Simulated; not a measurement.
# P2I2O2C2, PBE: a self-consistent calculation at fixed positions

Program: an electronic-structure code (development build), plane waves with its own PAW datasets. The cell is a known structure type with other elements put in, then strained and with its atoms displaced. It was generated, and needn't be a real material.

## Input

Lengths are in Å, energies in eV and positions fractional. Keys for the starting density, mixing and convergence are left out.

```yaml
crystal:
  lattice:
    - [1.883935, 3.262855, -0.008308]
    - [-1.887534, 3.264932, -0.001977]
    - [-0.018297, -2.194215, 11.552267]
  atoms:
    - { symbol: P, position: [0.015196, 0.03571, 0.004373] }
    - { symbol: P, position: [0.540039, 0.49175, 0.506739] }
    - { symbol: I, position: [0.732886, 0.73796, 0.228909] }
    - { symbol: I, position: [0.237074, 0.234041, 0.770767] }
    - { symbol: O, position: [0.231782, 0.186337, 0.599758] }
    - { symbol: O, position: [0.801926, 0.812361, 0.403051] }
    - { symbol: C, position: [0.621999, 0.625974, 0.851173] }
    - { symbol: C, position: [0.404001, 0.34112, 0.152457] }
kpoints:
  mp_grid: { grid: [6, 6, 2], shift: [0.5, 0.0, 0.0] }
magnetization:
  spin_polarized: false
scf:
  occupations: { method: fermi_dirac }
  lower_state_search: "off"
hamiltonian:
  pseudopotentials: { kind: paw }
  xc: pbe
basis:
  ecutwfc: 420
```

## Result

- Free energy: -18154.9664 eV per cell, -2269.3708 eV per atom (its zero depends on the PAW datasets)
- Energy extrapolated to zero smearing: -18154.9102 eV per cell
- Valence electrons: 64
- k-points at the start of the run: 36
- Spin: not polarised

Electrons near each atom are the smooth valence density's integral over a sphere (radii in Å: P 1.39, I 1.40, O 0.95, C 1.06). The spheres may overlap, only waves up to 11 Å⁻¹ are summed, and the values aren't ionic charges.

| Atom | Electrons |
|---|---|
| P 1 | 3.87 |
| P 2 | 3.68 |
| I 3 | 15.13 |
| I 4 | 15.15 |
| O 5 | 5.52 |
| O 6 | 5.49 |
| C 7 | 3.34 |
| C 8 | 3.37 |

Long-wave Fourier components of the smooth valence density, as its integral over the cell times exp(-iG·r), in electrons:

| h k l | d, Å | Re | Im |
|---|---|---|---|
| 0 0 1 | 11.549 | -0.78 | 0.10 |
| 0 0 2 | 5.774 | -18.7 | -0.56 |
| 0 0 3 | 3.850 | -11.6 | 0.14 |
| 0 1 0 | 3.253 | 0.74 | -0.79 |
| 1 1 -1 | 3.251 | -3.70 | -1.22 |
| 1 0 0 | 3.248 | -1.96 | 0.31 |
| 1 0 -1 | 3.210 | -23.5 | -1.80 |
| 0 1 -1 | 3.210 | -23.5 | -1.97 |
| 1 1 0 | 3.206 | -24.4 | -4.00 |
| 0 1 1 | 3.058 | 20.7 | 0.95 |
| 1 1 -2 | 3.057 | 20.6 | 2.49 |
| 1 0 1 | 3.050 | 22.1 | 1.26 |
| 1 0 -2 | 2.958 | 7.59 | -1.23 |
| 0 1 -2 | 2.954 | 7.53 | -0.22 |

This state isn't known to be the ground state.
